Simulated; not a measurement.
# B2C4N2, a composed functional: a self-consistent calculation at fixed positions

Program: an electronic-structure code (development build), plane waves with its own PAW datasets. The cell is a known structure type with other elements put in, at an estimated volume, with no exact symmetry. It was generated, and needn't be a real material.

## Input

Lengths are in Å, energies in eV and positions fractional. Keys for the starting density, mixing and convergence are left out.

```yaml
crystal:
  lattice:
    - [2.55393847, -0.00035953, -0.00142218]
    - [-0.00071208, 5.06003384, -0.00545466]
    - [-0.00201774, -0.00390899, 3.63134684]
  atoms:
    - { symbol: B, position: [0.489622, 0.001417, 0.102748] }
    - { symbol: B, position: [0.470031, 0.503306, 0.136159] }
    - { symbol: C, position: [0.98614, 0.994869, 0.862277] }
    - { symbol: C, position: [0.991119, 0.485468, 0.866357] }
    - { symbol: C, position: [0.004234, 0.246923, 0.636108] }
    - { symbol: C, position: [0.987389, 0.752441, 0.623813] }
    - { symbol: "N", position: [0.492888, 0.244667, 0.362725] }
    - { symbol: "N", position: [0.505971, 0.760609, 0.378911] }
kpoints:
  mp_grid: { grid: [7, 4, 5], shift: [0.5, 0.5, 0.5] }
magnetization:
  spin_polarized: false
scf:
  occupations: { method: methfessel_paxton, width: 0.0803 }
  lower_state_search: "off"
hamiltonian:
  pseudopotentials: { kind: paw }
  xc: { exchange: r2scan, correlation: pbesol }
basis:
  ecutwfc: 500
```

## Result

- Free energy: -2097.6248 eV per cell, -262.2031 eV per atom (its zero depends on the PAW datasets)
- Energy extrapolated to zero smearing: -2097.6248 eV per cell
- Valence electrons: 32
- k-points at the start of the run: 70
- Spin: not polarised

Electrons near each atom are the smooth valence density's integral over a sphere (radii in Å: B 1.15, C 1.06, N 1.02). The spheres may overlap, only waves up to 11 Å⁻¹ are summed, and the values aren't ionic charges.

| Atom | Electrons |
|---|---|
| B 1 | 4.41 |
| B 2 | 4.23 |
| C 3 | 4.89 |
| C 4 | 4.70 |
| C 5 | 4.53 |
| C 6 | 4.53 |
| N 7 | 5.41 |
| N 8 | 5.47 |

Long-wave Fourier components of the smooth valence density, as the integral over the cell of the density times exp(-iG·r), in electrons:

| h k l | d, Å | Re | Im |
|---|---|---|---|
| 0 1 0 | 5.060 | 0.56 | -0.19 |
| 0 0 1 | 3.631 | -2.35 | 0.31 |
| 0 1 -1 | 2.953 | -0.11 | -0.51 |
| 0 1 1 | 2.947 | -0.15 | -0.36 |
| 1 0 0 | 2.554 | -0.23 | 0.10 |
| 0 2 0 | 2.530 | -3.00 | 0.62 |
| 1 -1 0 | 2.280 | 0.17 | 0.26 |
| 1 1 0 | 2.280 | -0.54 | 0.05 |
| 1 0 -1 | 2.090 | 2.69 | -8.40 |
| 1 0 1 | 2.088 | 2.02 | 8.34 |
| 0 2 -1 | 2.078 | 8.01 | -2.57 |
| 0 2 1 | 2.074 | 7.62 | 2.81 |
| 1 1 -1 | 1.933 | -0.03 | -0.08 |
| 1 -1 -1 | 1.931 | 0.06 | -0.10 |

This state isn't known to be the ground state.
